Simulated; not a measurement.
# Mn2Bi2, PBE: a self-consistent calculation at fixed positions

Program: an electronic-structure code (development build), plane waves with its own PAW datasets. The cell matches entry 9008899 of the Crystallography Open Database, at 1.011 times its volume per atom.

## Input

Lengths are in Å, energies in eV and positions fractional. Keys for the starting density, mixing and convergence are left out.

```yaml
crystal:
  lattice:
    - [4.315195, 0.0, 0.0]
    - [-2.157597, 3.737069, 0.0]
    - [0.0, 0.0, 6.141626]
  atoms:
    - { symbol: Mn, position: [0.0, 0.0, 0.0] }
    - { symbol: Mn, position: [0.0, 0.0, 0.5] }
    - { symbol: Bi, position: [0.33333, 0.66667, 0.25] }
    - { symbol: Bi, position: [0.66666, 0.33333, 0.75] }
kpoints:
  mp_grid: { grid: [5, 5, 3], shift: [0.0, 0.0, 0.0] }
magnetization:
  spin_polarized: false
scf:
  occupations: { method: fermi_dirac }
  lower_state_search: "off"
hamiltonian:
  pseudopotentials: { kind: paw }
  xc: pbe
basis:
  ecutwfc: 420
```

## Result

- Free energy: -32586.9884 eV per cell, -8146.7471 eV per atom (its zero depends on the PAW datasets)
- Energy extrapolated to zero smearing: -32586.7738 eV per cell
- Valence electrons: 60
- k-points at the start of the run: 10
- Spin: not polarised

Electrons near each atom are the smooth valence density's integral over a sphere (radii in Å: Mn 1.40, Bi 1.40). The spheres may overlap, only waves up to 11 Å⁻¹ are summed, and the values aren't ionic charges.

| Atom | Electrons |
|---|---|
| Mn 1 | 14.13 |
| Mn 2 | 14.13 |
| Bi 3 | 12.81 |
| Bi 4 | 12.81 |

Long-wave Fourier components of the smooth valence density, as its integral over the cell times exp(-iG·r), in electrons:

| h k l | d, Å | Re | Im |
|---|---|---|---|
| 0 1 0 | 3.737 | 13.7 | 0.00 |
| 1 0 0 | 3.737 | 13.7 | 0.00 |
| 1 -1 0 | 3.737 | 13.7 | 0.00 |
| 0 1 1 | 3.192 | 14.5 | 0.00 |
| 0 1 -1 | 3.192 | -14.5 | 0.00 |
| 1 0 1 | 3.192 | -14.5 | 0.00 |
| 1 0 -1 | 3.192 | 14.5 | 0.00 |
| 1 -1 1 | 3.192 | 14.5 | 0.00 |
| 1 -1 -1 | 3.192 | -14.5 | 0.00 |
| 0 0 2 | 3.071 | 4.87 | 0.00 |
| 0 1 2 | 2.373 | 23.3 | 0.00 |
| 0 1 -2 | 2.373 | 23.3 | 0.00 |
| 1 0 2 | 2.373 | 23.3 | 0.00 |
| 1 0 -2 | 2.373 | 23.3 | 0.00 |

This state isn't known to be the ground state.
